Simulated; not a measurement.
# Sn3Rh3Ho3, PBE: a self-consistent calculation at fixed positions

Program: an electronic-structure code (development build), plane waves with its own PAW datasets. The cell matches entry 7222596 of the Crystallography Open Database, at 0.969 times its volume per atom.

## Input

Lengths are in Å, energies in eV and positions fractional. Keys for the starting density, mixing and convergence are left out.

```yaml
crystal:
  lattice:
    - [7.46621175, 0.0, 0.0]
    - [-3.73310587, 6.46592739, 0.0]
    - [0.0, 0.0, 3.73162154]
  atoms:
    - { symbol: Sn, position: [0.73784, 0.0, 0.5] }
    - { symbol: Sn, position: [0.26216, 0.26216, 0.5] }
    - { symbol: Sn, position: [0.0, 0.73784, 0.5] }
    - { symbol: Rh, position: [0.0, 0.0, 0.0], spin: 1.0 }
    - { symbol: Ho, position: [0.40395, 0.0, 0.0], spin: -4.0 }
    - { symbol: Ho, position: [0.59605, 0.59605, 0.0], spin: 4.0 }
    - { symbol: Ho, position: [0.0, 0.40395, 0.0], spin: -4.0 }
    - { symbol: Rh, position: [0.3333, 0.6667, 0.5], spin: 1.0 }
    - { symbol: Rh, position: [0.6667, 0.3333, 0.5], spin: -1.0 }
kpoints:
  mp_grid: { grid: [3, 3, 5], shift: [0.0, 0.0, 0.0] }
magnetization:
  spin_polarized: true
scf:
  occupations: { method: gaussian, width: 0.1264 }
hamiltonian:
  pseudopotentials: { kind: paw }
  xc: pbe
basis:
  ecutwfc: 420
```

## Result

- Free energy: -71246.2483 eV per cell, -7916.2498 eV per atom (its zero depends on the PAW datasets)
- Energy extrapolated to zero smearing: -71246.2097 eV per cell
- Valence electrons: 156
- k-points at the start of the run: 15
- Spin: collinear
- Total spin moment of the cell: about -3.8 μB

Electrons near each atom are the smooth valence density's integral over a sphere (radii in Å: Sn 1.40, Rh 1.40, Ho 1.40). The spheres may overlap, only waves up to 11 Å⁻¹ are summed, and the values aren't ionic charges. The spin moments are the program's own, from other spheres that don't overlap.

| Atom | Electrons | Spin moment, μB |
|---|---|---|
| Sn 1 | 12.47 | 0.00 |
| Sn 2 | 12.47 | 0.00 |
| Sn 3 | 12.47 | 0.00 |
| Rh 4 | 16.49 | -0.01 |
| Ho 5 | 18.96 | -3.72 |
| Ho 6 | 18.96 | 3.73 |
| Ho 7 | 18.96 | -3.73 |
| Rh 8 | 16.36 | -0.01 |
| Rh 9 | 16.36 | 0.00 |

Long-wave Fourier components of the smooth valence density, as its integral over the cell times exp(-iG·r), in electrons:

| h k l | d, Å | Re | Im |
|---|---|---|---|
| 1 0 0 | 6.466 | -1.75 | 0.00 |
| 1 -1 0 | 6.466 | -1.77 | 0.00 |
| 0 1 0 | 6.466 | -1.75 | 0.00 |
| 2 -1 0 | 3.733 | 6.81 | 11.2 |
| 1 1 0 | 3.733 | 6.80 | -11.2 |
| 1 -2 0 | 3.733 | 6.81 | -11.2 |
| 0 0 1 | 3.732 | 4.64 | 0.00 |
| 2 0 0 | 3.233 | 15.7 | 0.00 |
| 2 -2 0 | 3.233 | 15.8 | 0.00 |
| 0 2 0 | 3.233 | 15.7 | 0.00 |
| 1 0 1 | 3.232 | 6.38 | 0.00 |
| 1 0 -1 | 3.232 | 6.38 | 0.00 |
| 1 -1 1 | 3.232 | 6.39 | 0.00 |
| 1 -1 -1 | 3.232 | 6.39 | 0.00 |

This state isn't known to be the ground state. An open f shell has many self-consistent states, and a run often ends in a higher one.
